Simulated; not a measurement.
# In2Te2S, r2SCAN: a self-consistent calculation at fixed positions

Program: an electronic-structure code (development build), plane waves with its own PAW datasets. The cell is a known structure type with other elements put in, at an estimated volume, with no exact symmetry. It was generated, and needn't be a real material.

## Input

Lengths are in Å, energies in eV and positions fractional. Keys for the starting density, mixing and convergence are left out.

```yaml
crystal:
  lattice:
    - [4.15976149, -0.02138696, 0.00683776]
    - [-2.098402, 3.61415697, -0.018021]
    - [-2.07008742, 1.1724713, 9.67628817]
  atoms:
    - { symbol: In, position: [0.126156, 0.907299, 0.32163] }
    - { symbol: In, position: [0.878963, 0.108678, 0.676974] }
    - { symbol: Te, position: [0.708449, 0.274719, 0.157905] }
    - { symbol: Te, position: [0.294966, 0.683672, 0.835732] }
    - { symbol: S, position: [0.506101, 0.492525, 0.503983] }
kpoints:
  mp_grid: { grid: [5, 5, 2], shift: [0.0, 0.5, 0.5] }
magnetization:
  spin_polarized: false
scf:
  occupations: { method: fermi_dirac }
  lower_state_search: "off"
hamiltonian:
  pseudopotentials: { kind: paw }
  xc: r2scan
basis:
  ecutwfc: 500
```

## Result

- Free energy: -26121.0206 eV per cell, -5224.2041 eV per atom (its zero depends on the PAW datasets)
- Energy extrapolated to zero smearing: -26121.0042 eV per cell
- Valence electrons: 64
- k-points at the start of the run: 25
- Spin: not polarised

Electrons near each atom are the smooth valence density's integral over a sphere (radii in Å: In 1.40, Te 1.40, S 1.32). The spheres may overlap, only waves up to 11 Å⁻¹ are summed, and the values aren't ionic charges.

| Atom | Electrons |
|---|---|
| In 1 | 11.29 |
| In 2 | 11.33 |
| Te 3 | 14.12 |
| Te 4 | 14.16 |
| S 5 | 5.20 |

Long-wave Fourier components of the smooth valence density, as its integral over the cell times exp(-iG·r), in electrons:

| h k l | d, Å | Re | Im |
|---|---|---|---|
| 0 0 1 | 9.684 | -0.22 | 0.41 |
| 0 0 2 | 4.842 | -19.3 | -0.78 |
| 1 -1 -1 | 3.588 | 10.6 | 0.62 |
| 0 1 0 | 3.579 | 4.37 | -1.64 |
| 1 0 0 | 3.559 | 3.04 | -0.01 |
| 1 -1 0 | 3.517 | -11.8 | 2.35 |
| 0 1 1 | 3.491 | -13.9 | -3.12 |
| 1 0 -1 | 3.483 | -11.7 | 0.46 |
| 0 1 -1 | 3.238 | 2.17 | 2.49 |
| 1 -1 -2 | 3.230 | 5.72 | -3.54 |
| 0 0 3 | 3.228 | -7.11 | -0.76 |
| 1 0 1 | 3.214 | 1.50 | 0.10 |
| 1 -1 1 | 3.081 | -34.5 | 1.82 |
| 1 0 -2 | 3.054 | -32.0 | 1.07 |

This state isn't known to be the ground state.
